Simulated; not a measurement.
# IrCl3, r2SCAN: a self-consistent calculation at fixed positions

Program: an electronic-structure code (development build), plane waves with its own PAW datasets. The system is an isolated atom, molecule or cluster in a periodic box.

## Input

Lengths are in Å, energies in eV and positions fractional. Keys for the starting density, mixing and convergence are left out.

```yaml
crystal:
  lattice:
    - [11.657546, 0.0, 0.0]
    - [0.0, 11.657546, 0.0]
    - [0.0, 0.0, 11.657546]
  atoms:
    - { symbol: Ir, position: [0.5, 0.5, 0.5] }
    - { symbol: Cl, position: [0.698185589, 0.5, 0.581417972] }
    - { symbol: Cl, position: [0.400907205, 0.671633755, 0.581417972] }
    - { symbol: Cl, position: [0.400907205, 0.328366245, 0.581417972] }
kpoints:
  mp_grid: { grid: [1, 1, 1], shift: [0.0, 0.0, 0.0] }
magnetization:
  spin_polarized: false
scf:
  occupations: { method: cold, width: 0.0176 }
  lower_state_search: "off"
hamiltonian:
  pseudopotentials: { kind: paw }
  xc: r2scan
basis:
  ecutwfc: 500
```

## Result

- Free energy: -15196.6099 eV per cell, -3799.1525 eV per atom (its zero depends on the PAW datasets)
- Energy extrapolated to zero smearing: -15196.6099 eV per cell
- Valence electrons: 38
- k-points at the start of the run: 1
- Spin: not polarised

Electrons near each atom are the smooth valence density's integral over a sphere (radii in Å: Ir 1.40, Cl 1.28). The spheres may overlap, only waves up to 11 Å⁻¹ are summed, and the values aren't ionic charges.

| Atom | Electrons |
|---|---|
| Ir 1 | 15.31 |
| Cl 2 | 6.04 |
| Cl 3 | 6.04 |
| Cl 4 | 6.04 |

Long-wave Fourier components of the smooth valence density, as its integral over the cell times exp(-iG·r), in electrons:

| h k l | d, Å | Re | Im |
|---|---|---|---|
| 0 0 1 | 11.658 | -33.7 | 9.99 |
| 0 1 0 | 11.658 | -29.2 | 0.00 |
| 1 0 0 | 11.658 | -29.2 | -1.46 |
| 0 1 1 | 8.243 | 26.3 | -6.23 |
| 0 1 -1 | 8.243 | 26.3 | 6.23 |
| 1 0 1 | 8.243 | 27.0 | -5.02 |
| 1 0 -1 | 8.243 | 25.7 | 7.45 |
| 1 1 0 | 8.243 | 22.4 | -2.52 |
| 1 -1 0 | 8.243 | 22.4 | -2.52 |
| 1 1 1 | 6.731 | -19.5 | 5.48 |
| 1 1 -1 | 6.731 | -21.8 | -1.29 |
| 1 -1 1 | 6.731 | -19.5 | 5.48 |
| 1 -1 -1 | 6.731 | -21.8 | -1.29 |
| 0 0 2 | 5.829 | 23.4 | -15.0 |

This state isn't known to be the ground state.
